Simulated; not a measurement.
# Cu2F8Na4, PBEsol: a self-consistent calculation at fixed positions

Program: an electronic-structure code (development build), plane waves with its own PAW datasets. The cell is a slab in vacuum. It was generated, and needn't be a real material.

## Input

Lengths are in Å, energies in eV and positions fractional. Keys for the starting density, mixing and convergence are left out.

```yaml
crystal:
  lattice:
    - [3.198853, 0.0, 0.0]
    - [-0.367101, 9.586257, 0.0]
    - [0.0, 0.0, 16.08872]
  atoms:
    - { symbol: Cu, position: [0.022698, 0.984824, 0.106737], spin: 1.0 }
    - { symbol: Cu, position: [0.956265, 0.470316, 0.29054], spin: 1.0 }
    - { symbol: F, position: [0.52283, 0.444557, 0.207254], spin: 0.0 }
    - { symbol: F, position: [0.405255, 0.95754, 0.190347], spin: 0.0 }
    - { symbol: F, position: [0.445064, 0.529339, 0.018579], spin: 0.0 }
    - { symbol: F, position: [0.546338, 0.046537, 0.027357], spin: 0.0 }
    - { symbol: Na, position: [0.469331, 0.159876, 0.260914], spin: 0.0 }
    - { symbol: Na, position: [0.490068, 0.661224, 0.136303], spin: 0.0 }
    - { symbol: Na, position: [0.467913, 0.816011, 0.309533], spin: 0.0 }
    - { symbol: Na, position: [0.57319, 0.306903, 0.090622], spin: 0.0 }
    - { symbol: F, position: [0.992667, 0.186583, 0.156384], spin: 0.0 }
    - { symbol: F, position: [0.898402, 0.66632, 0.23577], spin: 0.0 }
    - { symbol: F, position: [0.956561, 0.797803, 0.059152], spin: 0.0 }
    - { symbol: F, position: [0.965336, 0.284288, 0.333594], spin: 0.0 }
kpoints:
  mp_grid: { grid: [6, 2, 1], shift: [0.5, 0.0, 0.0] }
magnetization:
  spin_polarized: true
scf:
  occupations: { method: fermi_dirac }
hamiltonian:
  pseudopotentials: { kind: paw }
  xc: pbesol
basis:
  ecutwfc: 420
```

## Result

- Free energy: -25486.8183 eV per cell, -1820.4870 eV per atom (its zero depends on the PAW datasets)
- Energy extrapolated to zero smearing: -25486.7292 eV per cell
- Valence electrons: 130
- k-points at the start of the run: 6
- Spin: collinear
- Total spin moment of the cell: about 2.0 μB

Electrons near each atom are the smooth valence density's integral over a sphere (radii in Å: Cu 1.40, F 0.96, Na 1.40). The spheres may overlap, only waves up to 11 Å⁻¹ are summed, and the values aren't ionic charges. The spin moments are the program's own, from other spheres that don't overlap.

| Atom | Electrons | Spin moment, μB |
|---|---|---|
| Cu 1 | 18.69 | 0.76 |
| Cu 2 | 18.54 | 0.32 |
| F 3 | 6.69 | 0.04 |
| F 4 | 6.71 | 0.05 |
| F 5 | 6.51 | 0.36 |
| F 6 | 6.60 | 0.18 |
| Na 7 | 8.39 | 0.00 |
| Na 8 | 8.45 | 0.00 |
| Na 9 | 8.20 | 0.00 |
| Na 10 | 8.36 | 0.00 |
| F 11 | 6.70 | 0.05 |
| F 12 | 6.68 | 0.01 |
| F 13 | 6.60 | 0.18 |
| F 14 | 6.67 | 0.03 |

Long-wave Fourier components of the smooth valence density, as the integral over the cell of the density times exp(-iG·r), in electrons:

| h k l | d, Å | Re | Im |
|---|---|---|---|
| 0 0 1 | 16.089 | 45.4 | -94.5 |
| 0 1 0 | 9.586 | 0.21 | -3.74 |
| 0 1 1 | 8.235 | 11.3 | 9.07 |
| 0 1 -1 | 8.235 | 20.7 | -0.89 |
| 0 0 2 | 8.044 | -29.3 | -36.2 |
| 0 1 2 | 6.162 | 20.8 | -16.9 |
| 0 1 -2 | 6.162 | 12.3 | 27.3 |
| 0 0 3 | 5.363 | 7.91 | -2.64 |
| 0 2 0 | 4.793 | 17.2 | 3.58 |
| 0 1 3 | 4.680 | -12.7 | -26.1 |
| 0 1 -3 | 4.680 | -17.6 | 22.2 |
| 0 2 1 | 4.594 | 17.6 | -14.3 |
| 0 2 -1 | 4.594 | 9.71 | 3.41 |
| 0 2 2 | 4.118 | -5.54 | -11.2 |

This state isn't known to be the ground state.
